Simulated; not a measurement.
# Li8Zn4Si4, LDA: a self-consistent calculation at fixed positions

Program: an electronic-structure code (development build), plane waves with its own PAW datasets. The cell is strained, with displaced atoms. It was generated, and needn't be a real material.

## Input

Lengths are in Å, energies in eV and positions fractional. Keys for the starting density, mixing and convergence are left out.

```yaml
crystal:
  lattice:
    - [4.205956, 0.034243, -0.009726]
    - [-2.073323, 3.687649, 0.006829]
    - [-0.037666, 0.008791, 16.320239]
  atoms:
    - { symbol: Li, position: [0.366968, 0.671849, 0.055147] }
    - { symbol: Li, position: [0.611934, 0.289899, 0.95287] }
    - { symbol: Zn, position: [0.081999, 0.019578, 0.387855] }
    - { symbol: Zn, position: [0.959201, 0.975913, 0.621511] }
    - { symbol: Li, position: [0.458054, 0.730923, 0.537869] }
    - { symbol: Li, position: [0.685166, 0.231394, 0.470884] }
    - { symbol: Zn, position: [0.99581, 0.975607, 0.136405] }
    - { symbol: Zn, position: [0.98381, 0.989129, 0.858905] }
    - { symbol: Si, position: [0.295949, 0.6325, 0.874831] }
    - { symbol: Si, position: [0.723133, 0.370405, 0.120364] }
    - { symbol: Li, position: [0.329731, 0.656687, 0.722012] }
    - { symbol: Li, position: [0.670229, 0.304275, 0.291691] }
    - { symbol: Li, position: [0.278549, 0.611991, 0.210883] }
    - { symbol: Li, position: [0.663361, 0.361387, 0.782682] }
    - { symbol: Si, position: [0.333081, 0.647738, 0.374525] }
    - { symbol: Si, position: [0.635234, 0.379139, 0.612047] }
kpoints:
  mp_grid: { grid: [5, 5, 2], shift: [0.5, 0.5, 0.0] }
magnetization:
  spin_polarized: false
scf:
  occupations: { method: fermi_dirac, width: 0.0161 }
  lower_state_search: "off"
hamiltonian:
  pseudopotentials: { kind: paw }
  xc: lda
basis:
  ecutwfc: 420
```

## Result

- Free energy: -17035.7230 eV per cell, -1064.7327 eV per atom (its zero depends on the PAW datasets)
- Energy extrapolated to zero smearing: -17035.7223 eV per cell
- Valence electrons: 88
- k-points at the start of the run: 26
- Spin: not polarised

Electrons near each atom are the smooth valence density's integral over a sphere (radii in Å: Li 1.40, Zn 1.40, Si 1.40). The spheres may overlap, only waves up to 11 Å⁻¹ are summed, and the values aren't ionic charges.

| Atom | Electrons |
|---|---|
| Li 1 | 2.78 |
| Li 2 | 2.69 |
| Zn 3 | 11.47 |
| Zn 4 | 11.47 |
| Li 5 | 3.03 |
| Li 6 | 2.92 |
| Zn 7 | 11.46 |
| Zn 8 | 11.41 |
| Si 9 | 3.37 |
| Si 10 | 3.40 |
| Li 11 | 2.72 |
| Li 12 | 2.69 |
| Li 13 | 2.85 |
| Li 14 | 2.77 |
| Si 15 | 3.35 |
| Si 16 | 3.44 |

Long-wave Fourier components of the smooth valence density, as its integral over the cell times exp(-iG·r), in electrons:

| h k l | d, Å | Re | Im |
|---|---|---|---|
| 0 0 1 | 16.320 | -2.60 | 0.69 |
| 0 0 2 | 8.160 | -1.33 | -0.48 |
| 0 0 3 | 5.440 | -7.49 | -2.07 |
| 0 0 4 | 4.080 | -35.9 | -0.55 |
| 0 1 0 | 3.704 | 25.9 | 1.92 |
| 1 0 0 | 3.683 | 23.6 | -0.28 |
| 1 -1 0 | 3.632 | 25.7 | -1.83 |
| 0 1 1 | 3.613 | -4.97 | 1.52 |
| 0 1 -1 | 3.612 | -1.95 | 0.77 |
| 1 0 -1 | 3.595 | 5.61 | 1.05 |
| 1 0 1 | 3.590 | -5.00 | 0.67 |
| 1 -1 -1 | 3.549 | 1.58 | -2.14 |
| 1 -1 1 | 3.542 | -4.14 | 2.99 |
| 0 1 2 | 3.374 | 6.77 | 0.22 |

This state isn't known to be the ground state.
